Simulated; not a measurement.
# ZnO4C4H4, PBEsol: a self-consistent calculation at fixed positions

Program: an electronic-structure code (development build), plane waves with its own PAW datasets. The cell is disordered. It was generated, and needn't be a real material.

## Input

Lengths are in Å, energies in eV and positions fractional. Keys for the starting density, mixing and convergence are left out.

```yaml
crystal:
  lattice:
    - [5.127464, 0.258866, -0.433262]
    - [0.339237, 5.353138, -0.113834]
    - [0.461626, -0.675119, 5.596487]
  atoms:
    - { symbol: Zn, position: [0.330542, 0.258721, 0.073631] }
    - { symbol: O, position: [0.77355, 0.915054, 0.652273] }
    - { symbol: O, position: [0.339832, 0.117716, 0.563743] }
    - { symbol: C, position: [0.985276, 0.637456, 0.897639] }
    - { symbol: C, position: [0.55407, 0.755963, 0.080826] }
    - { symbol: H, position: [0.326943, 0.789661, 0.368816] }
    - { symbol: H, position: [0.906571, 0.822895, 0.238638] }
    - { symbol: H, position: [0.920793, 0.183912, 0.866722] }
    - { symbol: H, position: [0.783909, 0.039284, 0.069103] }
    - { symbol: C, position: [0.456968, 0.64222, 0.670166] }
    - { symbol: C, position: [0.061881, 0.57672, 0.466141] }
    - { symbol: O, position: [0.811923, 0.397147, 0.169178] }
    - { symbol: O, position: [0.780202, 0.305957, 0.571707] }
kpoints:
  mp_grid: { grid: [4, 4, 3], shift: [0.0, 0.0, 0.0] }
magnetization:
  spin_polarized: false
scf:
  occupations: { method: gaussian, width: 0.1385 }
  lower_state_search: "off"
hamiltonian:
  pseudopotentials: { kind: paw }
  xc: pbesol
basis:
  ecutwfc: 420
```

## Result

- Free energy: -6530.6093 eV per cell, -502.3546 eV per atom (its zero depends on the PAW datasets)
- Energy extrapolated to zero smearing: -6530.5784 eV per cell
- Valence electrons: 56
- k-points at the start of the run: 26
- Spin: not polarised

Electrons near each atom are the smooth valence density's integral over a sphere (radii in Å: Zn 1.40, O 0.95, C 1.06, H 0.66). The spheres may overlap, only waves up to 11 Å⁻¹ are summed, and the values aren't ionic charges.

| Atom | Electrons |
|---|---|
| Zn 1 | 10.58 |
| O 2 | 5.16 |
| O 3 | 5.16 |
| C 4 | 2.86 |
| C 5 | 2.94 |
| H 6 | 0.40 |
| H 7 | 0.41 |
| H 8 | 0.37 |
| H 9 | 0.41 |
| C 10 | 2.82 |
| C 11 | 2.87 |
| O 12 | 5.23 |
| O 13 | 5.14 |

Long-wave Fourier components of the smooth valence density, as its integral over the cell times exp(-iG·r), in electrons:

| h k l | d, Å | Re | Im |
|---|---|---|---|
| 0 0 1 | 5.604 | 0.26 | 0.94 |
| 0 1 0 | 5.281 | -3.18 | -9.43 |
| 1 0 0 | 5.118 | -2.90 | 2.26 |
| 0 1 -1 | 4.132 | 1.31 | -8.51 |
| 1 1 0 | 3.906 | -10.4 | 1.14 |
| 1 0 1 | 3.794 | -5.82 | -4.37 |
| 1 0 -1 | 3.765 | 0.91 | -5.26 |
| 0 1 1 | 3.608 | -9.52 | 2.17 |
| 1 -1 0 | 3.481 | 0.87 | -4.65 |
| 1 1 -1 | 3.356 | -2.39 | -0.54 |
| 1 -1 1 | 3.090 | 3.67 | -0.64 |
| 1 1 1 | 3.072 | -8.85 | 3.75 |
| 1 -1 -1 | 2.840 | 11.8 | -1.84 |
| 0 0 2 | 2.802 | 8.66 | -19.9 |

This state isn't known to be the ground state.
